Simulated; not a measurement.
# Bi2Ge4Cu2S2, LDA +U: a self-consistent calculation at fixed positions

Program: an electronic-structure code (development build), plane waves with its own PAW datasets. The cell is a known structure type with other elements put in, then strained and with its atoms displaced. It was generated, and needn't be a real material.

## Input

Lengths are in Å, energies in eV and positions fractional. Keys for the starting density, mixing and convergence are left out.

```yaml
crystal:
  lattice:
    - [3.770753, -0.026065, -0.008841]
    - [1.92736, -6.13896, 0.030082]
    - [0.019149, 0.046398, -8.112809]
  atoms:
    - { symbol: Bi, position: [0.283589, 0.403077, 0.767127] }
    - { symbol: Bi, position: [0.677838, 0.592423, 0.245877] }
    - { symbol: Ge, position: [0.396388, 0.247147, 0.433186] }
    - { symbol: Ge, position: [0.60637, 0.726954, 0.942684] }
    - { symbol: Ge, position: [0.617404, 0.744086, 0.533598] }
    - { symbol: Ge, position: [0.363061, 0.293622, 0.071989] }
    - { symbol: Cu, position: [0.980212, 0.004177, 0.506135] }
    - { symbol: Cu, position: [0.013323, 0.993276, 0.989179] }
    - { symbol: S, position: [0.909543, 0.123842, 0.761597] }
    - { symbol: S, position: [0.07479, 0.874995, 0.252923] }
kpoints:
  mp_grid: { grid: [5, 3, 3], shift: [0.0, 0.0, 0.0] }
magnetization:
  spin_polarized: true
scf:
  occupations: { method: fermi_dirac }
hamiltonian:
  pseudopotentials: { kind: paw }
  xc: lda
  hubbard:
    projectors: all-electron-ortho-atomic
    sites:
      - { species: Cu, l: d, u_eff: 1.56 }
      - { species: S, l: p, u_eff: 0.0 }
    v: [{ species: [Cu, S], l: [d, p], v: 0.6, r_cut: 2.431 }]
basis:
  ecutwfc: 420
```

## Result

- Free energy: -55880.7275 eV per cell, -5588.0728 eV per atom (its zero depends on the PAW datasets)
- Energy extrapolated to zero smearing: -55880.6568 eV per cell
- Valence electrons: 136
- k-points at the start of the run: 23
- Spin: collinear, with every site's spin moment under 0.01 μB

Electrons near each atom are the smooth valence density's integral over a sphere (radii in Å: Bi 1.40, Ge 1.40, Cu 1.40, S 1.32). The spheres may overlap, only waves up to 11 Å⁻¹ are summed, and the values aren't ionic charges.

| Atom | Electrons |
|---|---|
| Bi 1 | 13.02 |
| Bi 2 | 13.17 |
| Ge 3 | 12.83 |
| Ge 4 | 12.91 |
| Ge 5 | 12.93 |
| Ge 6 | 12.89 |
| Cu 7 | 19.17 |
| Cu 8 | 19.12 |
| S 9 | 5.70 |
| S 10 | 5.52 |

Long-wave Fourier components of the smooth valence density, as its integral over the cell times exp(-iG·r), in electrons:

| h k l | d, Å | Re | Im |
|---|---|---|---|
| 0 0 1 | 8.112 | 1.35 | -1.86 |
| 0 1 0 | 6.125 | 16.1 | 0.34 |
| 0 1 -1 | 4.915 | -7.73 | -2.37 |
| 0 1 1 | 4.862 | -3.07 | 2.97 |
| 0 0 2 | 4.056 | 37.4 | 5.59 |
| 1 1 0 | 3.618 | 8.34 | 0.42 |
| 1 0 0 | 3.590 | -0.56 | -0.58 |
| 0 1 -2 | 3.400 | 38.7 | 2.72 |
| 0 1 2 | 3.364 | 36.2 | 5.97 |
| 1 1 1 | 3.306 | -1.23 | -0.52 |
| 1 1 -1 | 3.303 | 5.51 | -3.19 |
| 1 0 1 | 3.292 | 4.90 | -0.55 |
| 1 0 -1 | 3.273 | -2.55 | -11.0 |
| 0 2 0 | 3.063 | -1.86 | 1.85 |

This state isn't known to be the ground state.
